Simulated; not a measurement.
# Cu4Sc4O8, PBE +U: a self-consistent calculation at fixed positions

Program: an electronic-structure code (development build), plane waves with its own PAW datasets. The cell matches entry 4000162 of the Crystallography Open Database, at 0.995 times its volume per atom.

## Input

Lengths are in Å, energies in eV and positions fractional. Keys for the starting density, mixing and convergence are left out.

```yaml
crystal:
  lattice:
    - [3.21328293, 0.0, 0.0]
    - [-3.21328293, 5.5655634, 0.0]
    - [0.0, 0.0, 11.38757437]
  atoms:
    - { symbol: Cu, position: [0.3333, 0.33335, 0.25] }
    - { symbol: Cu, position: [0.3333, 0.83335, 0.25] }
    - { symbol: Cu, position: [0.6666, 0.16665, 0.75] }
    - { symbol: Cu, position: [0.6666, 0.66665, 0.75] }
    - { symbol: Sc, position: [0.0, 0.0, 0.0] }
    - { symbol: Sc, position: [0.0, 0.5, 0.0] }
    - { symbol: Sc, position: [0.0, 0.0, 0.5] }
    - { symbol: Sc, position: [0.0, 0.5, 0.5] }
    - { symbol: O, position: [0.3333, 0.33335, 0.08953] }
    - { symbol: O, position: [0.3333, 0.83335, 0.08953] }
    - { symbol: O, position: [0.6666, 0.16665, 0.58953] }
    - { symbol: O, position: [0.6666, 0.66665, 0.58953] }
    - { symbol: O, position: [0.3333, 0.33335, 0.41047] }
    - { symbol: O, position: [0.3333, 0.83335, 0.41047] }
    - { symbol: O, position: [0.6667, 0.1667, 0.91047] }
    - { symbol: O, position: [0.6667, 0.6667, 0.91047] }
kpoints:
  mp_grid: { grid: [6, 3, 2], shift: [0.0, 0.0, 0.0] }
magnetization:
  spin_polarized: false
scf:
  occupations: { method: fermi_dirac, width: 0.0915 }
hamiltonian:
  pseudopotentials: { kind: paw }
  xc: pbe
  hubbard:
    projectors: all-electron-ortho-atomic
    sites: [{ species: Cu, l: d, u: 4.97, j: 0.46 }]
basis:
  ecutwfc: 420
```

## Result

- Free energy: -39599.0323 eV per cell, -2474.9395 eV per atom (its zero depends on the PAW datasets)
- Energy extrapolated to zero smearing: -39599.0323 eV per cell
- Valence electrons: 168
- k-points at the start of the run: 20
- Spin: not polarised

Electrons near each atom are the smooth valence density's integral over a sphere (radii in Å: Cu 1.40, Sc 1.40, O 0.95). The spheres may overlap, only waves up to 11 Å⁻¹ are summed, and the values aren't ionic charges.

| Atom | Electrons |
|---|---|
| Cu 1 | 19.06 |
| Cu 2 | 19.06 |
| Cu 3 | 19.06 |
| Cu 4 | 19.06 |
| Sc 5 | 9.98 |
| Sc 6 | 9.98 |
| Sc 7 | 9.98 |
| Sc 8 | 9.98 |
| O 9 | 5.78 |
| O 10 | 5.78 |
| O 11 | 5.78 |
| O 12 | 5.78 |
| O 13 | 5.78 |
| O 14 | 5.78 |
| O 15 | 5.78 |
| O 16 | 5.78 |

Eigenvalues of the Hubbard occupation matrices (for one spin):

- Cu 1 3d: 0.88 1.00 1.00 1.00 1.00
- Cu 2 3d: 0.88 1.00 1.00 1.00 1.00
- Cu 3 3d: 0.88 1.00 1.00 1.00 1.00
- Cu 4 3d: 0.88 1.00 1.00 1.00 1.00

Long-wave Fourier components of the smooth valence density, as its integral over the cell times exp(-iG·r), in electrons:

| h k l | d, Å | Re | Im |
|---|---|---|---|
| 0 0 2 | 5.694 | -14.3 | 0.00 |
| 0 0 4 | 2.847 | 59.5 | 0.00 |
| 1 0 0 | 2.783 | -21.8 | -0.01 |
| 1 -2 0 | 2.783 | -21.8 | -0.01 |
| 0 2 0 | 2.783 | -21.7 | 0.00 |
| 1 0 1 | 2.703 | -63.4 | -0.02 |
| 1 0 -1 | 2.703 | 63.4 | 0.02 |
| 1 -2 1 | 2.703 | 63.4 | 0.02 |
| 1 -2 -1 | 2.703 | -63.4 | -0.02 |
| 0 2 1 | 2.703 | 63.4 | 0.00 |
| 0 2 -1 | 2.703 | -63.4 | 0.00 |
| 1 0 2 | 2.500 | 41.0 | 0.01 |
| 1 0 -2 | 2.500 | 41.1 | 0.00 |
| 1 -2 2 | 2.500 | 41.1 | 0.01 |

This state isn't known to be the ground state.
